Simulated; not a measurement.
# I4SnCdCu2, a composed functional: a self-consistent calculation at fixed positions

Program: an electronic-structure code (development build), plane waves with its own PAW datasets. The cell is a known structure type with other elements put in, at an estimated volume. It was generated, and needn't be a real material.

## Input

Lengths are in Å, energies in eV and positions fractional. Keys for the starting density, mixing and convergence are left out.

```yaml
crystal:
  lattice:
    - [0.0, 6.475424, 0.0]
    - [6.475424, 0.0, 0.0]
    - [3.237712, 3.237712, -6.329181]
  atoms:
    - { symbol: I, position: [0.39975, 0.39975, 0.7247] }
    - { symbol: I, position: [0.60025, 0.12445, 0.2753] }
    - { symbol: I, position: [0.87555, 0.87555, 0.7247] }
    - { symbol: I, position: [0.12445, 0.60025, 0.2753] }
    - { symbol: Sn, position: [0.5, 0.5, 0.0] }
    - { symbol: Cd, position: [0.0, 0.0, 0.0] }
    - { symbol: Cu, position: [0.75, 0.25, 0.5] }
    - { symbol: Cu, position: [0.25, 0.75, 0.5] }
kpoints:
  mp_grid: { grid: [3, 3, 3], shift: [0.0, 0.0, 0.0] }
magnetization:
  spin_polarized: false
scf:
  occupations: { method: fermi_dirac }
  lower_state_search: "off"
hamiltonian:
  pseudopotentials: { kind: paw }
  xc: { exchange: pbe, correlation: lda }
basis:
  ecutwfc: 420
```

## Result

- Free energy: -57997.7807 eV per cell, -7249.7226 eV per atom (its zero depends on the PAW datasets)
- Energy extrapolated to zero smearing: -57997.7256 eV per cell
- Valence electrons: 140
- k-points at the start of the run: 6
- Spin: not polarised

Electrons near each atom are the smooth valence density's integral over a sphere (radii in Å: I 1.40, Sn 1.40, Cd 1.40, Cu 1.40). The spheres may overlap, only waves up to 11 Å⁻¹ are summed, and the values aren't ionic charges.

| Atom | Electrons |
|---|---|
| I 1 | 15.21 |
| I 2 | 15.21 |
| I 3 | 15.21 |
| I 4 | 15.21 |
| Sn 5 | 12.30 |
| Cd 6 | 18.78 |
| Cu 7 | 18.30 |
| Cu 8 | 18.30 |

Long-wave Fourier components of the smooth valence density, as its integral over the cell times exp(-iG·r), in electrons:

| h k l | d, Å | Re | Im |
|---|---|---|---|
| 0 0 1 | 6.329 | -14.9 | 0.00 |
| 0 1 0 | 5.765 | 3.22 | 0.00 |
| 0 1 1 | 5.765 | 3.22 | 0.00 |
| 1 0 0 | 5.765 | 3.22 | 0.00 |
| 1 0 1 | 5.765 | 3.22 | 0.00 |
| 1 1 1 | 4.579 | -5.80 | 0.00 |
| 1 -1 0 | 4.579 | -5.80 | 0.00 |
| 1 1 0 | 3.710 | 56.4 | 46.7 |
| 1 1 2 | 3.710 | 56.4 | -46.7 |
| 1 -1 1 | 3.710 | 56.4 | 46.7 |
| 1 -1 -1 | 3.710 | 56.4 | -46.7 |
| 0 1 2 | 3.535 | 8.70 | 0.00 |
| 0 1 -1 | 3.535 | 8.70 | 0.00 |
| 1 0 2 | 3.535 | 8.70 | 0.00 |

This state isn't known to be the ground state.
